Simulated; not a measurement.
# Na2O2C2N2, a composed functional: a self-consistent calculation at fixed positions

Program: an electronic-structure code (development build), plane waves with its own PAW datasets. The cell is strained, with displaced atoms. It was generated, and needn't be a real material.

## Input

Lengths are in Å, energies in eV and positions fractional. Keys for the starting density, mixing and convergence are left out.

```yaml
crystal:
  lattice:
    - [2.391754, -4.961591, -3.08686]
    - [0.000449, 1.940281, -3.099695]
    - [5.545001, 0.003167, 0.001171]
  atoms:
    - { symbol: Na, position: [0.014375, 0.47277, 0.500125] }
    - { symbol: Na, position: [0.524879, 0.041051, 0.492343] }
    - { symbol: O, position: [0.094695, 0.012434, 0.766554] }
    - { symbol: O, position: [0.571036, 0.505455, 0.764486] }
    - { symbol: C, position: [0.015492, 0.007582, 0.974458] }
    - { symbol: C, position: [0.525346, 0.49607, 0.98044] }
    - { symbol: "N", position: [0.422956, 0.528409, 0.21516] }
    - { symbol: "N", position: [0.918201, 0.996471, 0.25664] }
kpoints:
  mp_grid: { grid: [3, 5, 4], shift: [0.0, 0.0, 0.0] }
magnetization:
  spin_polarized: false
scf:
  occupations: { method: fermi_dirac }
  lower_state_search: "off"
hamiltonian:
  pseudopotentials: { kind: paw }
  xc: { exchange: { pbe: 0.41, rpbe: 0.59 }, correlation: pbesol }
basis:
  ecutwfc: 420
```

## Result

- Free energy: -5395.4714 eV per cell, -674.4339 eV per atom (its zero depends on the PAW datasets)
- Energy extrapolated to zero smearing: -5395.4714 eV per cell
- Valence electrons: 48
- k-points at the start of the run: 31
- Spin: not polarised

Electrons near each atom are the smooth valence density's integral over a sphere (radii in Å: Na 1.40, O 0.95, C 1.06, N 1.02). The spheres may overlap, only waves up to 11 Å⁻¹ are summed, and the values aren't ionic charges.

| Atom | Electrons |
|---|---|
| Na 1 | 8.28 |
| Na 2 | 8.30 |
| O 3 | 6.26 |
| O 4 | 6.19 |
| C 5 | 5.57 |
| C 6 | 5.93 |
| N 7 | 5.27 |
| N 8 | 4.84 |

Long-wave Fourier components of the smooth valence density, as its integral over the cell times exp(-iG·r), in electrons:

| h k l | d, Å | Re | Im |
|---|---|---|---|
| 1 0 0 | 5.845 | -0.46 | 0.17 |
| 0 0 1 | 5.133 | -7.68 | 2.01 |
| 1 0 1 | 4.879 | -0.17 | -1.00 |
| 0 1 0 | 3.657 | -0.19 | -2.65 |
| 1 0 -1 | 3.289 | -1.66 | -0.85 |
| 1 -1 0 | 3.104 | 5.17 | 0.34 |
| 1 1 0 | 3.096 | 5.44 | -0.51 |
| 2 0 1 | 3.092 | 5.56 | 2.99 |
| 0 1 1 | 2.980 | 0.09 | 2.43 |
| 0 1 -1 | 2.977 | -1.52 | 3.17 |
| 1 -1 1 | 2.928 | 25.7 | 1.63 |
| 1 1 1 | 2.925 | 25.5 | -0.88 |
| 2 0 0 | 2.922 | 24.7 | -6.07 |
| 1 0 2 | 2.767 | -0.50 | 1.83 |

This state isn't known to be the ground state.
